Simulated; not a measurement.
# Tb2Bi4Cl2O8Si4Ru2Pr2, PBE +U: a self-consistent calculation at fixed positions

Program: an electronic-structure code (development build), plane waves with its own PAW datasets. The cell is a stack of two films. It was generated, and needn't be a real material.

## Input

Lengths are in Å, energies in eV and positions fractional. Keys for the starting density, mixing and convergence are left out.

```yaml
crystal:
  lattice:
    - [4.250551, 0.014953, 0.056299]
    - [0.014208, 4.020568, -0.025207]
    - [0.351252, -0.165508, 26.492189]
  atoms:
    - { symbol: Tb, position: [0.982477, 0.378203, 0.186044] }
    - { symbol: Tb, position: [0.982872, 0.360455, 0.49737] }
    - { symbol: Bi, position: [0.531408, 0.951028, 0.1058] }
    - { symbol: Bi, position: [0.461022, 0.913605, 0.409931] }
    - { symbol: Bi, position: [0.455099, 0.912015, 0.278233] }
    - { symbol: Bi, position: [0.478571, 0.873564, 0.586596] }
    - { symbol: Cl, position: [0.990806, 0.388775, 0.026115] }
    - { symbol: Cl, position: [0.967803, 0.386081, 0.348319] }
    - { symbol: O, position: [0.504832, 0.391288, 0.144724] }
    - { symbol: O, position: [0.483487, 0.36472, 0.447433] }
    - { symbol: O, position: [0.954548, 0.884942, 0.14146] }
    - { symbol: O, position: [0.972056, 0.895199, 0.455258] }
    - { symbol: O, position: [0.435267, 0.415298, 0.241981] }
    - { symbol: O, position: [0.465931, 0.390807, 0.551086] }
    - { symbol: O, position: [0.971726, 0.92374, 0.238948] }
    - { symbol: O, position: [0.966485, 0.894453, 0.552191] }
    - { symbol: Si, position: [0.542976, 0.575706, 0.772666] }
    - { symbol: Si, position: [0.541607, 0.087099, 0.710901] }
    - { symbol: Ru, position: [0.516494, 0.579963, 0.865248] }
    - { symbol: Ru, position: [0.178957, 0.057911, 0.941595] }
    - { symbol: Pr, position: [0.052976, 0.541691, 0.663299] }
    - { symbol: Pr, position: [0.062605, 0.038097, 0.802687] }
    - { symbol: Si, position: [0.012291, 0.558202, 0.902073] }
    - { symbol: Si, position: [0.673054, 0.010727, 0.912367] }
kpoints:
  mp_grid: { grid: [4, 5, 1], shift: [0.5, 0.0, 0.0] }
magnetization:
  spin_polarized: false
scf:
  occupations: { method: fermi_dirac }
hamiltonian:
  pseudopotentials: { kind: paw }
  xc: pbe
  hubbard:
    projectors: all-electron-ortho-atomic
    sites:
      - { species: Pr, l: f, u: 7.96, j: 1.0 }
      - { species: Ru, l: d, u: 3.66, j: 0.57 }
      - { species: Tb, l: f, u: 5.5, j: 0.69 }
basis:
  ecutwfc: 420
```

## Result

- Free energy: -104330.1783 eV per cell, -4347.0908 eV per atom (its zero depends on the PAW datasets)
- Energy extrapolated to zero smearing: -104330.0813 eV per cell
- Valence electrons: 234
- k-points at the start of the run: 10
- Spin: not polarised

Electrons near each atom are the smooth valence density's integral over a sphere (radii in Å: Tb 1.40, Bi 1.40, Cl 1.28, O 0.95, Si 1.40, Ru 1.40, Pr 1.40). The spheres may overlap, only waves up to 11 Å⁻¹ are summed, and the values aren't ionic charges.

| Atom | Electrons |
|---|---|
| Tb 1 | 16.75 |
| Tb 2 | 16.73 |
| Bi 3 | 12.82 |
| Bi 4 | 12.67 |
| Bi 5 | 12.65 |
| Bi 6 | 12.87 |
| Cl 7 | 6.13 |
| Cl 8 | 6.17 |
| O 9 | 5.72 |
| O 10 | 5.68 |
| O 11 | 5.71 |
| O 12 | 5.65 |
| O 13 | 5.64 |
| O 14 | 5.65 |
| O 15 | 5.61 |
| O 16 | 5.61 |
| Si 17 | 3.40 |
| Si 18 | 3.22 |
| Ru 19 | 15.59 |
| Ru 20 | 15.46 |
| Pr 21 | 10.39 |
| Pr 22 | 10.39 |
| Si 23 | 4.00 |
| Si 24 | 4.12 |

Eigenvalues of the Hubbard occupation matrices (for one spin):

- Tb 1 4f: 0.01 0.02 0.04 1.00 1.00 1.00 1.00
- Tb 2 4f: 0.01 0.01 0.05 1.00 1.00 1.00 1.00
- Ru 19 4d: 0.73 0.75 0.78 0.80 0.81
- Ru 20 4d: 0.64 0.75 0.78 0.81 0.85
- Pr 21 4f: 0.00 0.00 0.00 0.00 0.01 0.01 0.99
- Pr 22 4f: 0.00 0.00 0.00 0.01 0.01 0.01 0.98

Long-wave Fourier components of the smooth valence density, as its integral over the cell times exp(-iG·r), in electrons:

| h k l | d, Å | Re | Im |
|---|---|---|---|
| 0 0 1 | 26.484 | -10.3 | -16.8 |
| 0 0 2 | 13.242 | 7.44 | -1.65 |
| 0 0 3 | 8.828 | -48.5 | 24.2 |
| 0 0 4 | 6.621 | -8.81 | 17.2 |
| 0 0 5 | 5.297 | -5.73 | -1.50 |
| 0 0 6 | 4.414 | -7.40 | 10.3 |
| 1 0 0 | 4.249 | 3.14 | -12.3 |
| 1 0 1 | 4.213 | 7.57 | -1.83 |
| 1 0 -1 | 4.178 | -5.67 | -3.90 |
| 1 0 2 | 4.078 | 15.0 | -11.9 |
| 0 1 0 | 4.020 | 8.95 | -4.58 |
| 1 0 -2 | 4.015 | -4.47 | 8.04 |
| 0 1 -1 | 3.982 | 14.3 | 2.04 |
| 0 1 1 | 3.967 | -4.89 | -8.60 |

This state isn't known to be the ground state.
